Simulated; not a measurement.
# C8Sc6Ir2, RPBE +U: a self-consistent calculation at fixed positions

Program: an electronic-structure code (development build), plane waves with its own PAW datasets. The cell matches entry 1536114 of the Crystallography Open Database, at 1.016 times its volume per atom.

## Input

Lengths are in Å, energies in eV and positions fractional. Keys for the starting density, mixing and convergence are left out.

```yaml
crystal:
  lattice:
    - [5.628844, 0.0, 0.0]
    - [2.814422, -6.152464, 0.0]
    - [1.489981, 0.0, -5.42785]
  atoms:
    - { symbol: C, position: [0.2901, 0.2582, 0.9187] }
    - { symbol: C, position: [0.4517, 0.2582, 0.0813] }
    - { symbol: C, position: [0.7099, 0.7418, 0.0813] }
    - { symbol: C, position: [0.5483, 0.7418, 0.9187] }
    - { symbol: C, position: [0.0466, 0.7438, 0.4184] }
    - { symbol: C, position: [0.2096, 0.7438, 0.5816] }
    - { symbol: C, position: [0.9534, 0.2562, 0.5816] }
    - { symbol: C, position: [0.7904, 0.2562, 0.4184] }
    - { symbol: Sc, position: [0.18953, 0.62094, 0.0] }
    - { symbol: Sc, position: [0.81047, 0.37906, 0.0] }
    - { symbol: Sc, position: [0.30846, 0.38308, 0.5] }
    - { symbol: Sc, position: [0.69154, 0.61692, 0.5] }
    - { symbol: Sc, position: [0.761, 0.0, 0.7621] }
    - { symbol: Sc, position: [0.239, 0.0, 0.2379] }
    - { symbol: Ir, position: [0.27099, 0.0, 0.72876] }
    - { symbol: Ir, position: [0.72901, 0.0, 0.27124] }
kpoints:
  mp_grid: { grid: [4, 3, 4], shift: [0.5, 0.5, 0.0] }
magnetization:
  spin_polarized: false
scf:
  occupations: { method: fermi_dirac, width: 0.0974 }
  lower_state_search: "off"
hamiltonian:
  pseudopotentials: { kind: paw }
  xc: rpbe
  hubbard: { projectors: atomic, sites: [{ species: Ir, l: d, u_eff: 1.05 }] }
basis:
  ecutwfc: 420
```

## Result

- Free energy: -38762.6658 eV per cell, -2422.6666 eV per atom (its zero depends on the PAW datasets)
- Energy extrapolated to zero smearing: -38762.6089 eV per cell
- Valence electrons: 132
- k-points at the start of the run: 24
- Spin: not polarised

Electrons near each atom are the smooth valence density's integral over a sphere (radii in Å: C 1.06, Sc 1.40, Ir 1.40). The spheres may overlap, only waves up to 11 Å⁻¹ are summed, and the values aren't ionic charges.

| Atom | Electrons |
|---|---|
| C 1 | 4.11 |
| C 2 | 4.12 |
| C 3 | 4.11 |
| C 4 | 4.12 |
| C 5 | 4.11 |
| C 6 | 4.11 |
| C 7 | 4.11 |
| C 8 | 4.11 |
| Sc 9 | 9.82 |
| Sc 10 | 9.82 |
| Sc 11 | 9.86 |
| Sc 12 | 9.86 |
| Sc 13 | 9.92 |
| Sc 14 | 9.92 |
| Ir 15 | 16.32 |
| Ir 16 | 16.32 |

Eigenvalues of the Hubbard occupation matrices (for one spin):

- Ir 15 5d: 0.75 0.87 0.89 0.89 0.93
- Ir 16 5d: 0.75 0.87 0.89 0.89 0.93

Long-wave Fourier components of the smooth valence density, as its integral over the cell times exp(-iG·r), in electrons:

| h k l | d, Å | Re | Im |
|---|---|---|---|
| 0 1 0 | 6.152 | 19.6 | 0.00 |
| 0 0 1 | 5.428 | -2.42 | 0.00 |
| 1 0 0 | 4.966 | -2.19 | 0.00 |
| 1 1 0 | 4.966 | -2.19 | 0.00 |
| 1 0 1 | 4.206 | 12.8 | 0.00 |
| 1 1 1 | 4.206 | 12.8 | 0.00 |
| 0 1 1 | 4.070 | -1.99 | 0.00 |
| 0 1 -1 | 4.070 | -1.99 | 0.00 |
| 1 0 -1 | 3.289 | -11.3 | 0.00 |
| 1 1 -1 | 3.289 | -11.3 | 0.00 |
| 1 2 0 | 3.272 | -1.98 | 0.00 |
| 1 -1 0 | 3.272 | -1.98 | 0.00 |
| 0 2 0 | 3.076 | 16.3 | 0.00 |
| 1 2 1 | 3.024 | -8.16 | 0.00 |

This state isn't known to be the ground state.
